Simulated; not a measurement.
# As2K4Be, a composed functional: a self-consistent calculation at fixed positions

Program: an electronic-structure code (development build), plane waves with its own PAW datasets. The cell is a known structure type with other elements put in, at an estimated volume. It was generated, and needn't be a real material.

## Input

Lengths are in Å, energies in eV and positions fractional. Keys for the starting density, mixing and convergence are left out.

```yaml
crystal:
  lattice:
    - [5.594466, 0.0, 0.0]
    - [-2.797233, 4.844949, 0.0]
    - [0.0, -3.229963, 8.387023]
  atoms:
    - { symbol: As, position: [0.07885, 0.1577, 0.23655] }
    - { symbol: As, position: [0.92115, 0.8423, 0.76345] }
    - { symbol: K, position: [0.37662, 0.75324, 0.12986] }
    - { symbol: K, position: [0.62338, 0.24676, 0.87014] }
    - { symbol: K, position: [0.20862, 0.41724, 0.62586] }
    - { symbol: K, position: [0.79138, 0.58276, 0.37414] }
    - { symbol: Be, position: [0.0, 0.0, 0.0] }
kpoints:
  mp_grid: { grid: [4, 4, 2], shift: [0.0, 0.0, 0.5] }
magnetization:
  spin_polarized: false
scf:
  occupations: { method: gaussian, width: 0.0121 }
  lower_state_search: "off"
hamiltonian:
  pseudopotentials: { kind: paw }
  xc: { exchange: rpbe, correlation: pbe }
basis:
  ecutwfc: 420
```

## Result

- Free energy: -15988.5819 eV per cell, -2284.0831 eV per atom (its zero depends on the PAW datasets)
- Energy extrapolated to zero smearing: -15988.5819 eV per cell
- Valence electrons: 68
- k-points at the start of the run: 10
- Spin: not polarised

Electrons near each atom are the smooth valence density's integral over a sphere (radii in Å: As 1.40, K 1.40, Be 1.31). The spheres may overlap, only waves up to 11 Å⁻¹ are summed, and the values aren't ionic charges.

| Atom | Electrons |
|---|---|
| As 1 | 14.18 |
| As 2 | 14.18 |
| K 3 | 7.86 |
| K 4 | 7.86 |
| K 5 | 7.85 |
| K 6 | 7.85 |
| Be 7 | 2.36 |

Long-wave Fourier components of the smooth valence density, as its integral over the cell times exp(-iG·r), in electrons:

| h k l | d, Å | Re | Im |
|---|---|---|---|
| 0 0 1 | 8.387 | 3.88 | 0.00 |
| 1 0 0 | 4.758 | 17.7 | 0.00 |
| 1 -1 0 | 4.758 | 17.7 | 0.00 |
| 0 1 -1 | 4.758 | 17.7 | 0.00 |
| 1 0 -1 | 4.521 | 3.71 | 0.00 |
| 1 -1 1 | 4.521 | 3.71 | 0.00 |
| 0 1 0 | 4.521 | 3.71 | 0.00 |
| 0 0 2 | 4.194 | -24.2 | 0.00 |
| 0 1 -2 | 3.838 | -14.5 | 0.00 |
| 1 0 1 | 3.838 | -14.5 | 0.00 |
| 1 -1 -1 | 3.838 | -14.5 | 0.00 |
| 0 1 1 | 3.490 | 2.76 | 0.00 |
| 1 0 -2 | 3.490 | 2.76 | 0.00 |
| 1 -1 2 | 3.490 | 2.76 | 0.00 |

This state isn't known to be the ground state.
